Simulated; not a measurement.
# Te2K2F2, Hartree-Fock: a self-consistent calculation at fixed positions

Program: an electronic-structure code (development build), plane waves with its own PAW datasets. The cell is a known structure type with other elements put in, at an estimated volume. It was generated, and needn't be a real material.

## Input

Lengths are in Å, energies in eV and positions fractional. Keys for the starting density, mixing and convergence are left out.

```yaml
crystal:
  lattice:
    - [2.184645, 3.783913, 0.0]
    - [-2.184645, 3.783913, 0.0]
    - [0.0, 0.0, 9.747631]
  atoms:
    - { symbol: Te, position: [0.3333, 0.3334, 0.75] }
    - { symbol: Te, position: [0.6666, 0.6667, 0.25] }
    - { symbol: K, position: [0.0, 0.0, 0.0] }
    - { symbol: K, position: [0.0, 0.0, 0.5] }
    - { symbol: F, position: [0.3333, 0.3334, 0.25] }
    - { symbol: F, position: [0.6666, 0.6667, 0.75] }
kpoints:
  mp_grid: { grid: [3, 3, 1], shift: [0, 0, 0] }
magnetization:
  spin_polarized: false
scf:
  occupations: { method: fermi_dirac }
hamiltonian:
  pseudopotentials: { kind: paw }
  xc: hf
basis:
  ecutwfc: 420
```

## Result

The hybrid ran on the mesh above. Its free energy and density were then corrected to a 5×5×2 mesh, by adding the change that a PBE run showed between the two meshes.

- Free energy: -18475.4888 eV per cell, -3079.2481 eV per atom (its zero depends on the PAW datasets)
- Valence electrons: 64
- k-points at the start of the run: 4
- Spin: not polarised

Electrons near each atom are the smooth valence density's integral over a sphere (radii in Å: Te 1.40, K 1.40, F 0.96). The spheres may overlap, only waves up to 11 Å⁻¹ are summed, and the values aren't ionic charges.

| Atom | Electrons |
|---|---|
| Te 1 | 13.79 |
| Te 2 | 13.79 |
| K 3 | 7.83 |
| K 4 | 7.83 |
| F 5 | 6.76 |
| F 6 | 6.76 |

Long-wave Fourier components of the smooth valence density, as its integral over the cell times exp(-iG·r), in electrons:

| h k l | d, Å | Re | Im |
|---|---|---|---|
| 0 0 2 | 4.874 | -24.6 | 0.00 |
| 0 1 0 | 3.784 | -5.26 | 0.01 |
| 1 0 0 | 3.784 | -5.26 | -0.01 |
| 1 1 0 | 3.784 | -5.24 | 0.00 |
| 0 1 1 | 3.527 | 8.01 | 0.00 |
| 0 1 -1 | 3.527 | -8.01 | 0.00 |
| 1 0 1 | 3.527 | 8.01 | 0.00 |
| 1 0 -1 | 3.527 | -8.01 | 0.00 |
| 1 1 1 | 3.527 | -8.01 | 0.00 |
| 1 1 -1 | 3.527 | 8.01 | 0.00 |
| 0 1 2 | 2.989 | 24.8 | 0.00 |
| 0 1 -2 | 2.989 | 24.8 | 0.00 |
| 1 0 2 | 2.989 | 24.8 | 0.00 |
| 1 0 -2 | 2.989 | 24.8 | 0.00 |

This state isn't known to be the ground state.
